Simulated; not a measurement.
# Zn2Mn4O8, PBE: a self-consistent calculation at fixed positions

Program: an electronic-structure code (development build), plane waves with its own PAW datasets. The cell matches entry 9012842 of the Crystallography Open Database, at 1.020 times its volume per atom.

## Input

Lengths are in Å, energies in eV and positions fractional. Keys for the starting density, mixing and convergence are left out.

```yaml
crystal:
  lattice:
    - [0.0, 5.760225, 0.0]
    - [5.760225, 0.0, 0.0]
    - [2.880113, 2.880113, -4.64885]
  atoms:
    - { symbol: Zn, position: [0.0, 0.0, 0.0] }
    - { symbol: Zn, position: [0.75, 0.25, 0.5] }
    - { symbol: Mn, position: [0.875, 0.625, 0.75] }
    - { symbol: Mn, position: [0.375, 0.625, 0.25] }
    - { symbol: Mn, position: [0.375, 0.625, 0.75] }
    - { symbol: Mn, position: [0.375, 0.125, 0.25] }
    - { symbol: O, position: [0.613, 0.386, 0.228] }
    - { symbol: O, position: [0.136, 0.409, 0.728] }
    - { symbol: O, position: [0.159, 0.386, 0.228] }
    - { symbol: O, position: [0.136, 0.863, 0.728] }
    - { symbol: O, position: [0.137, 0.864, 0.272] }
    - { symbol: O, position: [0.614, 0.387, 0.772] }
    - { symbol: O, position: [0.591, 0.864, 0.272] }
    - { symbol: O, position: [0.614, 0.841, 0.772] }
kpoints:
  mp_grid: { grid: [4, 4, 4], shift: [0.0, 0.0, 0.5] }
magnetization:
  spin_polarized: false
scf:
  occupations: { method: fermi_dirac }
  lower_state_search: "off"
hamiltonian:
  pseudopotentials: { kind: paw }
  xc: pbe
basis:
  ecutwfc: 420
```

## Result

- Free energy: -26770.2106 eV per cell, -1912.1579 eV per atom (its zero depends on the PAW datasets)
- Energy extrapolated to zero smearing: -26769.7789 eV per cell
- Valence electrons: 132
- k-points at the start of the run: 11
- Spin: not polarised

Electrons near each atom are the smooth valence density's integral over a sphere (radii in Å: Zn 1.40, Mn 1.40, O 0.95). The spheres may overlap, only waves up to 11 Å⁻¹ are summed, and the values aren't ionic charges.

| Atom | Electrons |
|---|---|
| Zn 1 | 11.50 |
| Zn 2 | 11.50 |
| Mn 3 | 15.10 |
| Mn 4 | 15.10 |
| Mn 5 | 15.10 |
| Mn 6 | 15.10 |
| O 7 | 5.67 |
| O 8 | 5.67 |
| O 9 | 5.67 |
| O 10 | 5.67 |
| O 11 | 5.67 |
| O 12 | 5.67 |
| O 13 | 5.67 |
| O 14 | 5.67 |

Long-wave Fourier components of the smooth valence density, as its integral over the cell times exp(-iG·r), in electrons:

| h k l | d, Å | Re | Im |
|---|---|---|---|
| 0 1 0 | 4.897 | -11.1 | 11.1 |
| 0 1 1 | 4.897 | -11.1 | -11.1 |
| 1 0 0 | 4.897 | -11.1 | -11.1 |
| 1 0 1 | 4.897 | -11.1 | 11.1 |
| 1 1 2 | 3.064 | 17.6 | 0.00 |
| 1 1 0 | 3.064 | 17.6 | 0.00 |
| 1 -1 1 | 3.064 | 17.6 | 0.00 |
| 1 -1 -1 | 3.064 | 17.6 | 0.00 |
| 0 2 1 | 2.880 | 17.1 | 0.00 |
| 2 0 1 | 2.880 | 17.1 | 0.00 |
| 0 1 2 | 2.729 | 21.0 | -21.0 |
| 1 0 2 | 2.729 | 21.0 | 21.0 |
| 0 1 -1 | 2.729 | 21.0 | 21.0 |
| 1 0 -1 | 2.729 | 21.0 | -21.0 |

This state isn't known to be the ground state.
